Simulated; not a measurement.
# Mg2Te2Se, r2SCAN: a self-consistent calculation at fixed positions

Program: an electronic-structure code (development build), plane waves with its own PAW datasets. The cell is a crystal's, with a point defect. It was generated, and needn't be a real material.

## Input

Lengths are in Å, energies in eV and positions fractional. Keys for the starting density, mixing and convergence are left out.

```yaml
crystal:
  lattice:
    - [4.939042, -0.071526, -0.086856]
    - [-2.531464, 4.351084, -0.039602]
    - [-0.141475, -0.156165, 8.0437]
  atoms:
    - { symbol: Mg, position: [0.317906, 0.654435, 0.971404] }
    - { symbol: Mg, position: [0.706766, 0.349147, 0.515743] }
    - { symbol: Te, position: [0.352478, 0.62792, 0.360579] }
    - { symbol: Te, position: [0.717658, 0.369226, 0.857] }
    - { symbol: Se, position: [0.99236, 0.972393, 0.083651] }
kpoints:
  mp_grid: { grid: [4, 4, 3], shift: [0.0, 0.5, 0.0] }
magnetization:
  spin_polarized: false
scf:
  occupations: { method: methfessel_paxton, width: 0.0932 }
  lower_state_search: "off"
hamiltonian:
  pseudopotentials: { kind: paw }
  xc: r2scan
basis:
  ecutwfc: 500
```

## Result

- Free energy: -23322.3542 eV per cell, -4664.4708 eV per atom (its zero depends on the PAW datasets)
- Energy extrapolated to zero smearing: -23322.3526 eV per cell
- Valence electrons: 68
- k-points at the start of the run: 24
- Spin: not polarised

Electrons near each atom are the smooth valence density's integral over a sphere (radii in Å: Mg 1.40, Te 1.40, Se 1.40). The spheres may overlap, only waves up to 11 Å⁻¹ are summed, and the values aren't ionic charges.

| Atom | Electrons |
|---|---|
| Mg 1 | 8.72 |
| Mg 2 | 8.68 |
| Te 3 | 14.04 |
| Te 4 | 14.15 |
| Se 5 | 14.77 |

Long-wave Fourier components of the smooth valence density, as its integral over the cell times exp(-iG·r), in electrons:

| h k l | d, Å | Re | Im |
|---|---|---|---|
| 0 0 1 | 8.035 | 12.7 | -4.85 |
| 1 -1 0 | 4.340 | -5.11 | 1.05 |
| 0 1 0 | 4.311 | -13.0 | 2.21 |
| 1 0 0 | 4.229 | -1.97 | 3.18 |
| 0 0 2 | 4.018 | 16.6 | 12.9 |
| 0 1 -1 | 3.863 | -2.25 | 11.4 |
| 1 -1 -1 | 3.837 | -5.82 | 9.33 |
| 1 0 -1 | 3.822 | 27.3 | 2.42 |
| 1 -1 1 | 3.800 | 22.9 | -12.8 |
| 0 1 1 | 3.738 | 24.2 | -3.38 |
| 1 0 1 | 3.667 | -2.00 | -4.73 |
| 0 1 -2 | 2.999 | 1.62 | 23.5 |
| 1 0 -2 | 2.989 | -0.25 | 17.4 |
| 1 -1 -2 | 2.966 | 5.14 | 16.1 |

This state isn't known to be the ground state.
